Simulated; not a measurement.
# PbVO3, CAM-B3LYP: a self-consistent calculation at fixed positions

Program: an electronic-structure code (development build), plane waves with its own PAW datasets. The cell matches entry 4004043 of the Crystallography Open Database, at 0.961 times its volume per atom.

## Input

Lengths are in Å, energies in eV and positions fractional. Keys for the starting density, mixing and convergence are left out.

```yaml
crystal:
  lattice:
    - [3.75705474, 0.0, 0.0]
    - [0.0, 3.75705474, 0.0]
    - [0.0, 0.0, 4.63629719]
  atoms:
    - { symbol: Pb, position: [0.0, 0.0, 0.0] }
    - { symbol: V, position: [0.5, 0.5, 0.5674], spin: 2.0 }
    - { symbol: O, position: [0.5, 0.5, 0.2102] }
    - { symbol: O, position: [0.5, 0.0, 0.6915] }
    - { symbol: O, position: [0.0, 0.5, 0.6915] }
kpoints:
  mp_grid: { grid: [5, 5, 4], shift: [0, 0, 0] }
magnetization:
  spin_polarized: true
scf:
  occupations: { method: fermi_dirac }
hamiltonian:
  pseudopotentials: { kind: paw }
  xc: cam_b3lyp
basis:
  ecutwfc: 420
```

## Result

- Free energy: -16568.0056 eV per cell, -3313.6011 eV per atom (its zero depends on the PAW datasets)
- Energy extrapolated to zero smearing: -16568.0056 eV per cell
- Valence electrons: 45
- k-points at the start of the run: 18
- Spin: collinear
- Total spin moment of the cell: about 1.0 μB

Electrons near each atom are the smooth valence density's integral over a sphere (radii in Å: Pb 1.40, V 1.40, O 0.95). The spheres may overlap, only waves up to 11 Å⁻¹ are summed, and the values aren't ionic charges. The spin moments are the program's own, from other spheres that don't overlap.

| Atom | Electrons | Spin moment, μB |
|---|---|---|
| Pb 1 | 11.94 | 0.00 |
| V 2 | 13.49 | 0.72 |
| O 3 | 5.75 | -0.07 |
| O 4 | 5.79 | 0.02 |
| O 5 | 5.79 | 0.02 |

Long-wave Fourier components of the smooth valence density, as its integral over the cell times exp(-iG·r), in electrons:

| h k l | d, Å | Re | Im |
|---|---|---|---|
| 0 0 1 | 4.636 | -1.68 | 9.03 |
| 0 1 0 | 3.757 | -5.23 | 0.00 |
| 1 0 0 | 3.757 | -5.23 | 0.00 |
| 0 1 1 | 2.919 | 13.5 | 0.97 |
| 0 1 -1 | 2.919 | 13.5 | -0.97 |
| 1 0 1 | 2.919 | 13.5 | 0.97 |
| 1 0 -1 | 2.919 | 13.5 | -0.97 |
| 1 1 0 | 2.657 | 9.73 | 0.00 |
| 1 -1 0 | 2.657 | 9.73 | 0.00 |
| 0 0 2 | 2.318 | 1.19 | -11.8 |
| 1 1 1 | 2.305 | 2.93 | -7.73 |
| 1 1 -1 | 2.305 | 2.93 | 7.73 |
| 1 -1 1 | 2.305 | 2.93 | -7.73 |
| 1 -1 -1 | 2.305 | 2.93 | 7.73 |

This state isn't known to be the ground state. A hybrid can settle in a wrong state on a partly filled d or f shell, so these values are doubtful.
